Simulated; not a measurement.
# Cu8F16, a composed functional: a self-consistent calculation at fixed positions

Program: an electronic-structure code (development build), plane waves with its own PAW datasets. The cell is disordered. It was generated, and needn't be a real material.

## Input

Lengths are in Å, energies in eV and positions fractional. Keys for the starting density, mixing and convergence are left out.

```yaml
crystal:
  lattice:
    - [9.042812, 1.633594, -0.213015]
    - [1.245829, 6.840831, -0.930188]
    - [0.11872, -0.213905, 5.989796]
  atoms:
    - { symbol: Cu, position: [0.178766, 0.312596, 0.154632], spin: 1.0 }
    - { symbol: Cu, position: [0.727921, 0.488472, 0.603554], spin: -1.0 }
    - { symbol: Cu, position: [0.957493, 0.154579, 0.843044], spin: 1.0 }
    - { symbol: Cu, position: [0.326807, 0.65822, 0.559858], spin: -1.0 }
    - { symbol: Cu, position: [0.164528, 0.79111, 0.052673], spin: 1.0 }
    - { symbol: Cu, position: [0.081634, 0.472564, 0.693439], spin: -1.0 }
    - { symbol: Cu, position: [0.381184, 0.075783, 0.688268], spin: 1.0 }
    - { symbol: Cu, position: [0.613619, 0.244758, 0.969682], spin: -1.0 }
    - { symbol: F, position: [0.529223, 0.307958, 0.57535], spin: 0.0 }
    - { symbol: F, position: [0.98566, 0.235899, 0.402584], spin: 0.0 }
    - { symbol: F, position: [0.071234, 0.676958, 0.381047], spin: 0.0 }
    - { symbol: F, position: [0.33802, 0.437668, 0.881594], spin: 0.0 }
    - { symbol: F, position: [0.888021, 0.679405, 0.207445], spin: 0.0 }
    - { symbol: F, position: [0.901531, 0.860806, 0.592253], spin: 0.0 }
    - { symbol: F, position: [0.554101, 0.568628, 0.27058], spin: 0.0 }
    - { symbol: F, position: [0.090239, 0.952241, 0.464961], spin: 0.0 }
    - { symbol: F, position: [0.692755, 0.865168, 0.757867], spin: 0.0 }
    - { symbol: F, position: [0.60935, 0.813943, 0.435732], spin: 0.0 }
    - { symbol: F, position: [0.453089, 0.208733, 0.291157], spin: 0.0 }
    - { symbol: F, position: [0.740928, 0.959606, 0.197232], spin: 0.0 }
    - { symbol: F, position: [0.54144, 0.915154, 0.152196], spin: 0.0 }
    - { symbol: F, position: [0.428249, 0.792703, 0.928402], spin: 0.0 }
    - { symbol: F, position: [0.693216, 0.036282, 0.526566], spin: 0.0 }
    - { symbol: F, position: [0.330523, 0.967254, 0.278315], spin: 0.0 }
kpoints:
  mp_grid: { grid: [2, 3, 3], shift: [0.0, 0.0, 0.5] }
magnetization:
  spin_polarized: true
scf:
  occupations: { method: fermi_dirac }
hamiltonian:
  pseudopotentials: { kind: paw }
  xc: { exchange: { slater: 0.89, rpbe: 0.11 }, correlation: lyp }
basis:
  ecutwfc: 420
```

## Result

- Free energy: -64847.4883 eV per cell, -2701.9787 eV per atom (its zero depends on the PAW datasets)
- Energy extrapolated to zero smearing: -64847.1800 eV per cell
- Valence electrons: 264
- k-points at the start of the run: 10
- Spin: collinear

Electrons near each atom are the smooth valence density's integral over a sphere (radii in Å: Cu 1.40, F 0.96). The spheres may overlap, only waves up to 11 Å⁻¹ are summed, and the values aren't ionic charges. The spin moments are the program's own, from other spheres that don't overlap.

| Atom | Electrons | Spin moment, μB |
|---|---|---|
| Cu 1 | 17.75 | 0.14 |
| Cu 2 | 17.66 | 0.16 |
| Cu 3 | 17.82 | 0.03 |
| Cu 4 | 17.73 | 0.19 |
| Cu 5 | 17.75 | 0.11 |
| Cu 6 | 17.84 | 0.03 |
| Cu 7 | 17.73 | 0.14 |
| Cu 8 | 17.69 | 0.21 |
| F 9 | 6.48 | 0.33 |
| F 10 | 6.47 | 0.15 |
| F 11 | 6.47 | 0.36 |
| F 12 | 6.51 | 0.02 |
| F 13 | 6.39 | 0.59 |
| F 14 | 6.41 | 0.58 |
| F 15 | 6.47 | 0.27 |
| F 16 | 6.46 | 0.40 |
| F 17 | 6.44 | 0.50 |
| F 18 | 6.39 | 0.72 |
| F 19 | 6.45 | 0.44 |
| F 20 | 6.38 | 0.72 |
| F 21 | 6.31 | 0.98 |
| F 22 | 6.47 | 0.18 |
| F 23 | 6.37 | 0.90 |
| F 24 | 6.47 | 0.30 |

Long-wave Fourier components of the smooth valence density, as its integral over the cell times exp(-iG·r), in electrons:

| h k l | d, Å | Re | Im |
|---|---|---|---|
| 1 0 0 | 8.595 | -7.68 | -19.9 |
| 0 1 0 | 6.472 | 5.64 | -6.60 |
| 1 1 0 | 6.366 | -2.75 | 10.0 |
| 0 0 1 | 5.906 | -15.0 | 19.1 |
| 1 0 1 | 4.989 | -5.04 | -9.14 |
| 0 1 -1 | 4.790 | -2.58 | -9.93 |
| 1 0 -1 | 4.755 | 11.7 | -12.5 |
| 1 1 -1 | 4.642 | 3.00 | 1.82 |
| 1 -1 0 | 4.465 | -22.1 | 5.92 |
| 2 1 0 | 4.362 | 4.34 | -1.52 |
| 2 0 0 | 4.298 | 3.39 | -25.7 |
| 1 1 1 | 4.073 | 13.6 | 20.4 |
| 0 1 1 | 4.032 | 31.2 | -29.2 |
| 1 -1 1 | 3.839 | -12.0 | -8.48 |

This state isn't known to be the ground state.
